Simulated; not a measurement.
# LuK2B2O6, r2SCAN: a self-consistent calculation at fixed positions

Program: an electronic-structure code (development build), plane waves with its own PAW datasets. The cell is a known structure type with other elements put in, at an estimated volume, with no exact symmetry. It was generated, and needn't be a real material.

## Input

Lengths are in Å, energies in eV and positions fractional. Keys for the starting density, mixing and convergence are left out.

```yaml
crystal:
  lattice:
    - [2.88655706, 4.83340483, -0.02793361]
    - [-2.65402888, 4.69915426, 0.06271383]
    - [-0.17770374, -3.15532436, 6.1145245]
  atoms:
    - { symbol: Lu, position: [0.980941, 0.015744, 0.974078] }
    - { symbol: K, position: [0.190083, 0.217221, 0.621064] }
    - { symbol: K, position: [0.803217, 0.794923, 0.384001] }
    - { symbol: B, position: [0.427245, 0.39484, 0.211764] }
    - { symbol: B, position: [0.572786, 0.556487, 0.769505] }
    - { symbol: O, position: [0.255751, 0.270049, 0.214656] }
    - { symbol: O, position: [0.723282, 0.239921, 0.205343] }
    - { symbol: O, position: [0.258841, 0.699725, 0.212545] }
    - { symbol: O, position: [0.341607, 0.73115, 0.768645] }
    - { symbol: O, position: [0.718506, 0.769065, 0.787398] }
    - { symbol: O, position: [0.740305, 0.266222, 0.760005] }
kpoints:
  mp_grid: { grid: [4, 4, 3], shift: [0.0, 0.5, 0.5] }
magnetization:
  spin_polarized: false
scf:
  occupations: { method: gaussian, width: 0.0487 }
  lower_state_search: "off"
hamiltonian:
  pseudopotentials: { kind: paw }
  xc: r2scan
basis:
  ecutwfc: 500
```

## Result

- Free energy: -21563.6267 eV per cell, -1960.3297 eV per atom (its zero depends on the PAW datasets)
- Energy extrapolated to zero smearing: -21563.6218 eV per cell
- Valence electrons: 85
- k-points at the start of the run: 24
- Spin: not polarised

Electrons near each atom are the smooth valence density's integral over a sphere (radii in Å: Lu 1.40, K 1.40, B 1.15, O 0.95). The spheres may overlap, only waves up to 11 Å⁻¹ are summed, and the values aren't ionic charges.

| Atom | Electrons |
|---|---|
| Lu 1 | 23.14 |
| K 2 | 7.83 |
| K 3 | 7.83 |
| B 4 | 4.52 |
| B 5 | 5.65 |
| O 6 | 5.77 |
| O 7 | 5.79 |
| O 8 | 5.75 |
| O 9 | 6.05 |
| O 10 | 5.65 |
| O 11 | 5.97 |

Long-wave Fourier components of the smooth valence density, as its integral over the cell times exp(-iG·r), in electrons:

| h k l | d, Å | Re | Im |
|---|---|---|---|
| 0 0 1 | 6.123 | 18.2 | 4.09 |
| 1 0 0 | 4.696 | 16.1 | 3.37 |
| 1 1 -1 | 4.600 | 15.6 | -2.67 |
| 0 1 0 | 4.576 | 18.0 | -2.89 |
| 1 0 -1 | 4.361 | 20.1 | 1.68 |
| 1 1 0 | 4.242 | 21.3 | 1.39 |
| 0 1 -1 | 4.121 | 19.7 | -6.11 |
| 0 1 1 | 3.334 | 12.0 | 1.80 |
| 1 0 1 | 3.307 | 8.93 | 2.40 |
| 1 1 -2 | 3.292 | 9.76 | -2.44 |
| 0 0 2 | 3.062 | -10.2 | 2.50 |
| 1 0 -2 | 2.973 | 36.4 | -3.32 |
| 1 1 1 | 2.921 | 34.6 | 3.73 |
| 0 1 -2 | 2.847 | 33.5 | -7.43 |

This state isn't known to be the ground state.
